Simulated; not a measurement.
# H3CaNi, LDA +U with spin-orbit coupling: a self-consistent calculation at fixed positions

Program: an electronic-structure code (development build), plane waves with its own PAW datasets. The cell matches entry 1528847 of the Crystallography Open Database, at 0.972 times its volume per atom.

## Input

Lengths are in Å, energies in eV and positions fractional. Keys for the starting density, mixing and convergence are left out.

```yaml
crystal:
  lattice:
    - [3.518037, 0.0, 0.0]
    - [0.0, 3.518037, 0.0]
    - [0.0, 0.0, 3.518037]
  atoms:
    - { symbol: H, position: [0.5, 0.0, 0.0] }
    - { symbol: H, position: [0.0, 0.5, 0.0] }
    - { symbol: H, position: [0.0, 0.0, 0.5] }
    - { symbol: Ca, position: [0.5, 0.5, 0.5] }
    - { symbol: Ni, position: [0.0, 0.0, 0.0], spin: 2, spin_axis: [0.0, 0.0, 1.0] }
kpoints:
  mp_grid: { grid: [5, 5, 5], shift: [0.5, 0.5, 0.5] }
magnetization:
  noncollinear: true
  spin_orbit: true
scf:
  occupations: { method: gaussian, width: 0.1109 }
hamiltonian:
  pseudopotentials: { kind: paw_fr }
  xc: lda
  hubbard:
    projectors: all-electron-ortho-atomic
    sites: [{ species: Ni, l: d, u_eff: 5.43 }]
basis:
  ecutwfc: 420
```

## Result

- Free energy: -7593.9126 eV per cell, -1518.7825 eV per atom (its zero depends on the PAW datasets)
- Energy extrapolated to zero smearing: -7593.9076 eV per cell
- Valence electrons: 31
- k-points at the start of the run: 18
- Spin: spinor wavefunctions
- Total spin moment of the cell: about (0.0, 0.0, 0.2) μB

Electrons near each atom are the smooth valence density's integral over a sphere (radii in Å: H 0.66, Ca 1.40, Ni 1.38). The spheres may overlap, only waves up to 11 Å⁻¹ are summed, and the values aren't ionic charges. The spin moments are the program's own, under a smooth weight round each atom that overlaps its neighbours', so an atom can show some of a neighbour's spin and they needn't add up to the total.

| Atom | Electrons | Spin moment (x, y, z), μB |
|---|---|---|
| H 1 | 0.65 | 0.00, 0.00, 0.03 |
| H 2 | 0.65 | 0.00, 0.00, 0.03 |
| H 3 | 0.65 | 0.00, 0.00, 0.03 |
| Ca 4 | 8.50 | 0.00, 0.00, 0.01 |
| Ni 5 | 18.04 | 0.00, 0.00, 0.11 |

Eigenvalues of the Hubbard occupation matrices (spin and orbital together):

- Ni 5 3d: 0.83 0.83 0.88 0.88 0.95 0.95 0.95 0.96 0.96 0.96

Long-wave Fourier components of the smooth valence density, as its integral over the cell times exp(-iG·r), in electrons:

| h k l | d, Å | Re | Im |
|---|---|---|---|
| 0 0 1 | 3.518 | 9.09 | 0.00 |
| 0 1 0 | 3.518 | 9.09 | 0.00 |
| 1 0 0 | 3.518 | 9.09 | 0.00 |
| 0 1 1 | 2.488 | 16.5 | 0.00 |
| 0 1 -1 | 2.488 | 16.5 | 0.00 |
| 1 0 1 | 2.488 | 16.5 | 0.00 |
| 1 0 -1 | 2.488 | 16.5 | 0.00 |
| 1 1 0 | 2.488 | 16.5 | 0.00 |
| 1 -1 0 | 2.488 | 16.5 | 0.00 |
| 1 1 1 | 2.031 | 5.68 | 0.00 |
| 1 1 -1 | 2.031 | 5.68 | 0.00 |
| 1 -1 1 | 2.031 | 5.68 | 0.00 |
| 1 -1 -1 | 2.031 | 5.68 | 0.00 |
| 0 0 2 | 1.759 | 13.2 | 0.00 |

This state isn't known to be the ground state.
